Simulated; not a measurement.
# AlSiLi, PBE: a self-consistent calculation at fixed positions

Program: an electronic-structure code (development build), plane waves with its own PAW datasets. The cell is a crystal's, with a point defect. It was generated, and needn't be a real material.

## Input

Lengths are in Å, energies in eV and positions fractional. Keys for the starting density, mixing and convergence are left out.

```yaml
crystal:
  lattice:
    - [-0.014398, 2.822634, 2.790117]
    - [2.948692, -0.039402, 2.81512]
    - [2.929807, 2.828752, -0.020516]
  atoms:
    - { symbol: Al, position: [0.976015, 0.964107, 0.009963] }
    - { symbol: Si, position: [0.500545, 0.481497, 0.502307] }
    - { symbol: Li, position: [0.268184, 0.238247, 0.262664] }
kpoints:
  mp_grid: { grid: [5, 5, 5], shift: [0.5, 0.5, 0.0] }
magnetization:
  spin_polarized: false
scf:
  occupations: { method: fermi_dirac }
hamiltonian:
  pseudopotentials: { kind: paw }
  xc: pbe
basis:
  ecutwfc: 420
```

## Result

- Free energy: -1377.4771 eV per cell, -459.1590 eV per atom (its zero depends on the PAW datasets)
- Energy extrapolated to zero smearing: -1377.4595 eV per cell
- Valence electrons: 10
- k-points at the start of the run: 63
- Spin: not polarised

Electrons near each atom are the smooth valence density's integral over a sphere (radii in Å: Al 1.40, Si 1.40, Li 1.40). The spheres may overlap, only waves up to 11 Å⁻¹ are summed, and the values aren't ionic charges.

| Atom | Electrons |
|---|---|
| Al 1 | 1.97 |
| Si 2 | 3.20 |
| Li 3 | 3.49 |

Long-wave Fourier components of the smooth valence density, as its integral over the cell times exp(-iG·r), in electrons:

| h k l | d, Å | Re | Im |
|---|---|---|---|
| 0 1 0 | 3.342 | -0.57 | -2.01 |
| 0 0 1 | 3.314 | -0.86 | -2.03 |
| 1 0 0 | 3.302 | -0.95 | -1.86 |
| 1 1 1 | 3.281 | -0.45 | 2.08 |
| 0 1 1 | 2.946 | -0.46 | 0.19 |
| 1 0 1 | 2.845 | -0.59 | 0.39 |
| 1 1 0 | 2.813 | -0.74 | 0.30 |
| 1 -1 0 | 2.058 | 1.41 | -0.28 |
| 1 2 1 | 2.036 | 1.40 | -0.10 |
| 1 1 2 | 2.035 | 1.40 | -0.30 |
| 1 0 -1 | 2.033 | 1.40 | -0.07 |
| 0 1 -1 | 2.016 | 1.33 | 0.19 |
| 2 1 1 | 1.984 | 1.28 | -0.39 |
| 0 2 1 | 1.772 | -0.09 | 1.32 |

This state isn't known to be the ground state.
